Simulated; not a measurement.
# PdRh, a composed functional: a self-consistent calculation at fixed positions

Program: an electronic-structure code (development build), plane waves with its own PAW datasets. The system is an isolated atom, molecule or cluster in a periodic box.

## Input

Lengths are in Å, energies in eV and positions fractional. Keys for the starting density, mixing and convergence are left out.

```yaml
crystal:
  lattice:
    - [8.044051, 0.0, 0.0]
    - [0.0, 8.735338, 0.0]
    - [0.0, 0.0, 10.156077]
  atoms:
    - { symbol: Pd, position: [0.52586938, 0.584369137, 0.364836468], spin: 2.0 }
    - { symbol: Rh, position: [0.47413062, 0.415630863, 0.635163532], spin: -3.0 }
kpoints:
  mp_grid: { grid: [1, 1, 1], shift: [0, 0, 0] }
magnetization:
  spin_polarized: true
scf:
  occupations: { method: fermi_dirac }
hamiltonian:
  pseudopotentials: { kind: paw }
  xc: { exchange: pbe, correlation: pbe, exx: { coeff: 0.222 } }
basis:
  ecutwfc: 420
```

## Result

- Free energy: -13371.6876 eV per cell, -6685.8438 eV per atom (its zero depends on the PAW datasets)
- Energy extrapolated to zero smearing: -13371.6876 eV per cell
- Valence electrons: 35
- k-points at the start of the run: 1
- Spin: collinear
- Total spin moment of the cell: about -3.0 μB

Electrons near each atom are the smooth valence density's integral over a sphere (radii in Å: Pd 1.40, Rh 1.40). The spheres may overlap, only waves up to 11 Å⁻¹ are summed, and the values aren't ionic charges. The spin moments are the program's own, from other spheres that don't overlap.

| Atom | Electrons | Spin moment, μB |
|---|---|---|
| Pd 1 | 16.95 | -0.33 |
| Rh 2 | 15.60 | -1.99 |

Long-wave Fourier components of the smooth valence density, as its integral over the cell times exp(-iG·r), in electrons:

| h k l | d, Å | Re | Im |
|---|---|---|---|
| 0 0 1 | 10.156 | -22.2 | -0.81 |
| 0 1 0 | 8.735 | -28.5 | 0.56 |
| 1 0 0 | 8.044 | -32.2 | 0.18 |
| 0 1 1 | 6.623 | 30.0 | 0.35 |
| 0 1 -1 | 6.623 | 6.20 | -1.11 |
| 1 0 1 | 6.306 | 24.3 | 0.72 |
| 1 0 -1 | 6.306 | 16.7 | -0.96 |
| 1 1 0 | 5.917 | 23.8 | -0.73 |
| 1 -1 0 | 5.917 | 28.8 | 0.41 |
| 1 1 1 | 5.113 | -29.3 | -0.18 |
| 1 1 -1 | 5.113 | -1.03 | 1.15 |
| 1 -1 1 | 5.113 | -10.4 | -1.08 |
| 1 -1 -1 | 5.113 | -26.3 | 0.54 |
| 0 0 2 | 5.078 | -3.56 | 1.14 |

This state isn't known to be the ground state.
